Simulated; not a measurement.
# Na4I2ClBr, PBE: a self-consistent calculation at fixed positions

Program: an electronic-structure code (development build), plane waves with its own PAW datasets. The cell is a crystal's, with a point defect. It was generated, and needn't be a real material.

## Input

Lengths are in Å, energies in eV and positions fractional. Keys for the starting density, mixing and convergence are left out.

```yaml
crystal:
  lattice:
    - [7.302108, -0.022574, 0.054901]
    - [-0.013844, 4.398854, -0.020656]
    - [0.056807, -0.034827, 7.508176]
  atoms:
    - { symbol: Na, position: [0.527088, 0.979667, 0.759975] }
    - { symbol: Na, position: [0.976322, 0.40865, 0.756522] }
    - { symbol: Na, position: [0.542217, 0.983105, 0.261136] }
    - { symbol: Na, position: [0.978764, 0.420805, 0.272188] }
    - { symbol: I, position: [0.205468, 0.073782, 0.477117] }
    - { symbol: I, position: [0.386976, 0.433319, 0.987117] }
    - { symbol: Cl, position: [0.775558, 0.426249, 0.543786] }
    - { symbol: Br, position: [0.852438, 0.056439, 0.076734] }
kpoints:
  mp_grid: { grid: [3, 4, 3], shift: [0.5, 0.0, 0.0] }
magnetization:
  spin_polarized: false
scf:
  occupations: { method: cold, width: 0.0768 }
  lower_state_search: "off"
hamiltonian:
  pseudopotentials: { kind: paw }
  xc: pbe
basis:
  ecutwfc: 420
```

## Result

- Free energy: -24843.8961 eV per cell, -3105.4870 eV per atom (its zero depends on the PAW datasets)
- Energy extrapolated to zero smearing: -24843.8961 eV per cell
- Valence electrons: 84
- k-points at the start of the run: 19
- Spin: not polarised

Electrons near each atom are the smooth valence density's integral over a sphere (radii in Å: Na 1.40, I 1.40, Cl 1.28, Br 1.40). The spheres may overlap, only waves up to 11 Å⁻¹ are summed, and the values aren't ionic charges.

| Atom | Electrons |
|---|---|
| Na 1 | 8.23 |
| Na 2 | 8.48 |
| Na 3 | 8.26 |
| Na 4 | 8.53 |
| I 5 | 15.19 |
| I 6 | 15.17 |
| Cl 7 | 6.30 |
| Br 8 | 6.18 |

Long-wave Fourier components of the smooth valence density, as its integral over the cell times exp(-iG·r), in electrons:

| h k l | d, Å | Re | Im |
|---|---|---|---|
| 0 0 1 | 7.507 | -1.44 | -2.06 |
| 1 0 0 | 7.301 | -2.50 | -7.93 |
| 1 0 1 | 5.274 | -13.6 | -0.34 |
| 1 0 -1 | 5.195 | -13.2 | 5.33 |
| 0 1 0 | 4.399 | 1.54 | -21.3 |
| 0 1 -1 | 3.811 | -13.5 | 6.77 |
| 0 1 1 | 3.780 | -13.7 | -3.69 |
| 1 -1 0 | 3.778 | -8.69 | 4.95 |
| 1 1 0 | 3.758 | -17.6 | -10.8 |
| 0 0 2 | 3.754 | 1.48 | 3.98 |
| 2 0 0 | 3.651 | 12.9 | 8.69 |
| 1 -1 1 | 3.396 | 8.30 | 16.0 |
| 1 1 -1 | 3.360 | 7.89 | 26.7 |
| 1 1 1 | 3.360 | 9.76 | 26.5 |

This state isn't known to be the ground state.
